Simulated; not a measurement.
# O2Na5SNi, a composed functional +U: a self-consistent calculation at fixed positions

Program: an electronic-structure code (development build), plane waves with its own PAW datasets. The cell is a slab in vacuum. It was generated, and needn't be a real material.

## Input

Lengths are in Å, energies in eV and positions fractional. Keys for the starting density, mixing and convergence are left out.

```yaml
crystal:
  lattice:
    - [4.641195, 0.0, 0.0]
    - [0.016165, 4.453302, 0.0]
    - [0.0, 0.0, 23.14075355]
  atoms:
    - { symbol: O, position: [0.114352, 0.077833, 0.61666419] }
    - { symbol: O, position: [0.066932, 0.035738, 0.46834274] }
    - { symbol: Na, position: [0.109232, 0.570748, 0.63268266] }
    - { symbol: Na, position: [0.629516, 0.086541, 0.62858956] }
    - { symbol: Na, position: [0.055294, 0.52049, 0.45614237] }
    - { symbol: Na, position: [0.559593, 0.039168, 0.44870399] }
    - { symbol: S, position: [0.52645, 0.510582, 0.36731734] }
    - { symbol: Na, position: [0.017544, 0.011876, 0.37179368] }
    - { symbol: Ni, position: [0.086205, 0.061994, 0.53945581] }
kpoints:
  mp_grid: { grid: [4, 4, 1], shift: [0.5, 0.5, 0.0] }
magnetization:
  spin_polarized: false
scf:
  occupations: { method: fermi_dirac, width: 0.0513 }
  lower_state_search: "off"
hamiltonian:
  pseudopotentials: { kind: paw }
  xc: { exchange: r2scan, correlation: pbe }
  hubbard:
    projectors: all-electron-ortho-atomic
    sites:
      - { species: Ni, l: d, u_eff: 2.28 }
      - { species: O, l: p, u_eff: 5.93 }
efield:
  axis: 3
  dipole_correction: true
basis:
  ecutwfc: 500
```

## Result

- Free energy: -15328.7744 eV per cell, -1703.1972 eV per atom (its zero depends on the PAW datasets)
- Energy extrapolated to zero smearing: -15328.7225 eV per cell
- Valence electrons: 81
- k-points at the start of the run: 8
- Spin: not polarised

Electrons near each atom are the smooth valence density's integral over a sphere (radii in Å: O 0.95, Na 1.40, S 1.32, Ni 1.38). The spheres may overlap, only waves up to 11 Å⁻¹ are summed, and the values aren't ionic charges.

| Atom | Electrons |
|---|---|
| O 1 | 5.78 |
| O 2 | 5.89 |
| Na 3 | 8.36 |
| Na 4 | 8.29 |
| Na 5 | 8.42 |
| Na 6 | 8.35 |
| S 7 | 5.16 |
| Na 8 | 8.23 |
| Ni 9 | 18.61 |

Eigenvalues of the Hubbard occupation matrices (for one spin):

- O 1 2p: 0.89 0.91 0.94
- O 2 2p: 0.87 0.88 0.95
- Ni 9 3d: 0.63 0.73 0.98 0.99 0.99

Long-wave Fourier components of the smooth valence density, as its integral over the cell times exp(-iG·r), in electrons:

| h k l | d, Å | Re | Im |
|---|---|---|---|
| 0 0 1 | 23.141 | -67.1 | 4.09 |
| 0 0 2 | 11.570 | 33.9 | -5.05 |
| 0 0 3 | 7.714 | -0.85 | 1.70 |
| 0 0 4 | 5.785 | -15.5 | 4.61 |
| 1 0 0 | 4.641 | 26.8 | -13.4 |
| 0 0 5 | 4.628 | 11.6 | -10.6 |
| 1 0 1 | 4.551 | -20.3 | 16.2 |
| 1 0 -1 | 4.551 | -27.8 | 8.27 |
| 0 1 0 | 4.453 | 27.5 | -11.7 |
| 0 1 1 | 4.373 | -21.9 | 13.5 |
| 0 1 -1 | 4.373 | -27.8 | 7.38 |
| 1 0 2 | 4.308 | 10.8 | -15.8 |
| 1 0 -2 | 4.308 | 23.1 | -2.69 |
| 0 1 2 | 4.156 | 13.1 | -12.9 |

This state isn't known to be the ground state.
